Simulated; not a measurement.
# NiEuH3, PBE: a self-consistent calculation at fixed positions

Program: an electronic-structure code (development build), plane waves with its own PAW datasets. The cell is a known structure type with other elements put in, then strained and with its atoms displaced. It was generated, and needn't be a real material.

## Input

Lengths are in Å, energies in eV and positions fractional. Keys for the starting density, mixing and convergence are left out.

```yaml
crystal:
  lattice:
    - [3.905905, -0.006442, -0.050797]
    - [-0.006442, 3.802317, -0.041639]
    - [-0.050797, -0.041639, 3.72114]
  atoms:
    - { symbol: Ni, position: [0.991147, 0.93548, 0.88824] }
    - { symbol: Eu, position: [0.556881, 0.484869, 0.448462] }
    - { symbol: H, position: [0.495237, 0.985545, 0.080452] }
    - { symbol: H, position: [0.976349, 0.487044, 0.898104] }
    - { symbol: H, position: [0.996458, 0.117842, 0.504798] }
kpoints:
  mp_grid: { grid: [5, 5, 5], shift: [0.5, 0.0, 0.5] }
magnetization:
  spin_polarized: false
scf:
  occupations: { method: fermi_dirac }
  lower_state_search: "off"
hamiltonian:
  pseudopotentials: { kind: paw }
  xc: pbe
basis:
  ecutwfc: 420
```

## Result

- Free energy: -14648.4773 eV per cell, -2929.6955 eV per atom (its zero depends on the PAW datasets)
- Energy extrapolated to zero smearing: -14648.0656 eV per cell
- Valence electrons: 38
- k-points at the start of the run: 63
- Spin: not polarised

Electrons near each atom are the smooth valence density's integral over a sphere (radii in Å: Ni 1.38, Eu 1.40, H 0.66). The spheres may overlap, only waves up to 11 Å⁻¹ are summed, and the values aren't ionic charges.

| Atom | Electrons |
|---|---|
| Ni 1 | 17.66 |
| Eu 2 | 14.74 |
| H 3 | 0.61 |
| H 4 | 0.64 |
| H 5 | 0.67 |

Long-wave Fourier components of the smooth valence density, as its integral over the cell times exp(-iG·r), in electrons:

| h k l | d, Å | Re | Im |
|---|---|---|---|
| 1 0 0 | 3.905 | 4.95 | 5.11 |
| 0 1 0 | 3.802 | 2.95 | 4.33 |
| 0 0 1 | 3.720 | 1.08 | 6.13 |
| 1 0 -1 | 2.730 | 16.5 | -14.1 |
| 1 -1 0 | 2.729 | 19.3 | -7.88 |
| 1 1 0 | 2.719 | 19.3 | 2.86 |
| 0 1 -1 | 2.689 | 20.3 | -4.60 |
| 1 0 1 | 2.658 | 17.0 | 9.30 |
| 0 1 1 | 2.630 | 13.0 | 14.6 |
| 1 1 -1 | 2.232 | 3.91 | 1.37 |
| 1 -1 -1 | 2.203 | -0.59 | -5.35 |
| 1 -1 1 | 2.197 | 2.59 | 4.38 |
| 1 1 1 | 2.160 | -3.46 | 9.95 |
| 2 0 0 | 1.952 | 15.7 | -2.39 |

This state isn't known to be the ground state.
